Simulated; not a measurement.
# Tl4O2, a composed functional: a self-consistent calculation at fixed positions

Program: an electronic-structure code (development build), plane waves with its own PAW datasets. The cell matches entry 1528007 of the Crystallography Open Database, at 1.015 times its volume per atom.

## Input

Lengths are in Å, energies in eV and positions fractional. Keys for the starting density, mixing and convergence are left out.

```yaml
crystal:
  lattice:
    - [1.766712, 3.06003, 0.0]
    - [-1.766712, 3.06003, 0.0]
    - [0.0, -2.04002, 12.67584]
  atoms:
    - { symbol: Tl, position: [0.29, 0.29, 0.87] }
    - { symbol: Tl, position: [0.71, 0.71, 0.13] }
    - { symbol: Tl, position: [0.123, 0.123, 0.369] }
    - { symbol: Tl, position: [0.877, 0.877, 0.631] }
    - { symbol: O, position: [0.417, 0.417, 0.251] }
    - { symbol: O, position: [0.583, 0.583, 0.749] }
kpoints:
  mp_grid: { grid: [6, 6, 2], shift: [0.0, 0.0, 0.5] }
magnetization:
  spin_polarized: false
scf:
  occupations: { method: methfessel_paxton, width: 0.0358 }
  lower_state_search: "off"
hamiltonian:
  pseudopotentials: { kind: paw }
  xc: { exchange: { rpw86: 0.27, slater: 0.73 }, correlation: pbesol }
basis:
  ecutwfc: 420
```

## Result

- Free energy: -45891.4081 eV per cell, -7648.5680 eV per atom (its zero depends on the PAW datasets)
- Energy extrapolated to zero smearing: -45891.4081 eV per cell
- Valence electrons: 64
- k-points at the start of the run: 21
- Spin: not polarised

Electrons near each atom are the smooth valence density's integral over a sphere (radii in Å: Tl 1.40, O 0.95). The spheres may overlap, only waves up to 11 Å⁻¹ are summed, and the values aren't ionic charges.

| Atom | Electrons |
|---|---|
| Tl 1 | 11.18 |
| Tl 2 | 11.18 |
| Tl 3 | 11.19 |
| Tl 4 | 11.19 |
| O 5 | 5.46 |
| O 6 | 5.46 |

Long-wave Fourier components of the smooth valence density, as its integral over the cell times exp(-iG·r), in electrons:

| h k l | d, Å | Re | Im |
|---|---|---|---|
| 0 0 1 | 12.676 | 0.04 | 0.00 |
| 0 0 2 | 6.338 | -14.3 | 0.00 |
| 0 0 3 | 4.225 | 0.42 | 0.00 |
| 0 0 4 | 3.169 | -19.6 | 0.00 |
| 0 1 0 | 3.050 | -1.29 | 0.00 |
| 1 0 0 | 3.050 | -1.29 | 0.00 |
| 1 1 -1 | 3.050 | -1.29 | 0.00 |
| 0 1 -1 | 3.021 | -7.35 | 0.00 |
| 1 0 -1 | 3.021 | -7.35 | 0.00 |
| 1 1 0 | 3.021 | -7.35 | 0.00 |
| 1 0 1 | 2.913 | -10.6 | 0.00 |
| 0 1 1 | 2.913 | -10.6 | 0.00 |
| 1 1 -2 | 2.913 | -10.6 | 0.00 |
| 1 0 -2 | 2.839 | -14.7 | 0.00 |

This state isn't known to be the ground state.
